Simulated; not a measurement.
# YGa4Ti2, PBEsol: a self-consistent calculation at fixed positions

Program: an electronic-structure code (development build), plane waves with its own PAW datasets. The cell matches entry 1522456 of the Crystallography Open Database, at 0.988 times its volume per atom.

## Input

Lengths are in Å, energies in eV and positions fractional. Keys for the starting density, mixing and convergence are left out.

```yaml
crystal:
  lattice:
    - [-3.342468, 3.342468, 2.730944]
    - [3.342468, -3.342468, 2.730944]
    - [3.342468, 3.342468, -2.730944]
  atoms:
    - { symbol: "Y", position: [0.0, 0.0, 0.0] }
    - { symbol: Ga, position: [0.303, 0.303, 0.606] }
    - { symbol: Ga, position: [0.303, 0.697, 0.0] }
    - { symbol: Ga, position: [0.697, 0.697, 0.394] }
    - { symbol: Ga, position: [0.697, 0.303, 0.0] }
    - { symbol: Ti, position: [0.75, 0.25, 0.5] }
    - { symbol: Ti, position: [0.25, 0.75, 0.5] }
kpoints:
  mp_grid: { grid: [4, 4, 4], shift: [0.0, 0.0, 0.0] }
magnetization:
  spin_polarized: false
scf:
  occupations: { method: gaussian, width: 0.2944 }
  lower_state_search: "off"
hamiltonian:
  pseudopotentials: { kind: paw }
  xc: pbesol
basis:
  ecutwfc: 420
```

## Result

- Free energy: -23719.9714 eV per cell, -3388.5673 eV per atom (its zero depends on the PAW datasets)
- Energy extrapolated to zero smearing: -23719.8518 eV per cell
- Valence electrons: 87
- k-points at the start of the run: 13
- Spin: not polarised

Electrons near each atom are the smooth valence density's integral over a sphere (radii in Å: Y 1.40, Ga 1.40, Ti 1.40). The spheres may overlap, only waves up to 11 Å⁻¹ are summed, and the values aren't ionic charges.

| Atom | Electrons |
|---|---|
| Y 1 | 8.89 |
| Ga 2 | 12.27 |
| Ga 3 | 12.27 |
| Ga 4 | 12.27 |
| Ga 5 | 12.27 |
| Ti 6 | 10.92 |
| Ti 7 | 10.92 |

Long-wave Fourier components of the smooth valence density, as its integral over the cell times exp(-iG·r), in electrons:

| h k l | d, Å | Re | Im |
|---|---|---|---|
| 1 -1 0 | 4.727 | -6.72 | 0.00 |
| 0 0 1 | 4.727 | -6.72 | 0.00 |
| 1 0 0 | 4.230 | -6.58 | 0.00 |
| 1 0 -1 | 4.230 | -6.58 | 0.00 |
| 0 1 0 | 4.230 | -6.58 | 0.00 |
| 0 1 -1 | 4.230 | -6.58 | 0.00 |
| 1 -1 1 | 3.342 | -8.57 | 0.00 |
| 1 -1 -1 | 3.342 | -8.57 | 0.00 |
| 1 1 -1 | 2.731 | 26.0 | 0.00 |
| 0 1 1 | 2.623 | 13.0 | 0.00 |
| 0 1 -2 | 2.623 | 13.0 | 0.00 |
| 1 0 1 | 2.623 | 13.0 | 0.00 |
| 1 0 -2 | 2.623 | 13.0 | 0.00 |
| 1 -2 0 | 2.623 | 13.0 | 0.00 |

This state isn't known to be the ground state.
